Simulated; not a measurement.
# Ca4As2, PBE: a self-consistent calculation at fixed positions

Program: an electronic-structure code (development build), plane waves with its own PAW datasets. The cell is strained, with displaced atoms. It was generated, and needn't be a real material.

## Input

Lengths are in Å, energies in eV and positions fractional. Keys for the starting density, mixing and convergence are left out.

```yaml
crystal:
  lattice:
    - [-0.01294, 4.707381, 0.015684]
    - [4.706722, -0.01294, 0.005289]
    - [2.338004, 2.320866, -7.810083]
  atoms:
    - { symbol: Ca, position: [0.531935, 0.017362, 0.008908] }
    - { symbol: Ca, position: [0.98929, 0.528883, 0.017167] }
    - { symbol: Ca, position: [0.351398, 0.340563, 0.33941] }
    - { symbol: Ca, position: [0.662454, 0.662872, 0.656739] }
    - { symbol: As, position: [0.154325, 0.158486, 0.727141] }
    - { symbol: As, position: [0.88126, 0.865742, 0.259159] }
kpoints:
  mp_grid: { grid: [4, 4, 3], shift: [0.0, 0.5, 0.0] }
magnetization:
  spin_polarized: false
scf:
  occupations: { method: gaussian, width: 0.0822 }
  lower_state_search: "off"
hamiltonian:
  pseudopotentials: { kind: paw }
  xc: pbe
basis:
  ecutwfc: 420
```

## Result

- Free energy: -16985.0384 eV per cell, -2830.8397 eV per atom (its zero depends on the PAW datasets)
- Energy extrapolated to zero smearing: -16985.0380 eV per cell
- Valence electrons: 70
- k-points at the start of the run: 24
- Spin: not polarised

Electrons near each atom are the smooth valence density's integral over a sphere (radii in Å: Ca 1.40, As 1.40). The spheres may overlap, only waves up to 11 Å⁻¹ are summed, and the values aren't ionic charges.

| Atom | Electrons |
|---|---|
| Ca 1 | 8.50 |
| Ca 2 | 8.51 |
| Ca 3 | 8.37 |
| Ca 4 | 8.34 |
| As 5 | 13.99 |
| As 6 | 14.07 |

Long-wave Fourier components of the smooth valence density, as its integral over the cell times exp(-iG·r), in electrons:

| h k l | d, Å | Re | Im |
|---|---|---|---|
| 0 0 1 | 7.820 | 5.37 | -1.68 |
| 1 0 0 | 4.516 | 8.08 | 0.48 |
| 0 1 0 | 4.510 | 7.30 | -0.53 |
| 0 1 1 | 4.504 | 12.1 | 0.32 |
| 1 0 1 | 4.499 | 11.5 | 0.59 |
| 0 0 2 | 3.910 | -15.0 | -4.40 |
| 1 0 -1 | 3.506 | -5.72 | 4.12 |
| 0 1 -1 | 3.498 | -6.49 | 2.11 |
| 0 1 2 | 3.490 | -4.15 | 1.08 |
| 1 0 2 | 3.482 | -5.19 | 1.23 |
| 1 -1 0 | 3.337 | 21.9 | -2.10 |
| 1 1 1 | 3.319 | 21.8 | -0.12 |
| 1 -1 -1 | 3.073 | -17.5 | -1.42 |
| 1 -1 1 | 3.066 | -21.0 | 0.11 |

This state isn't known to be the ground state.
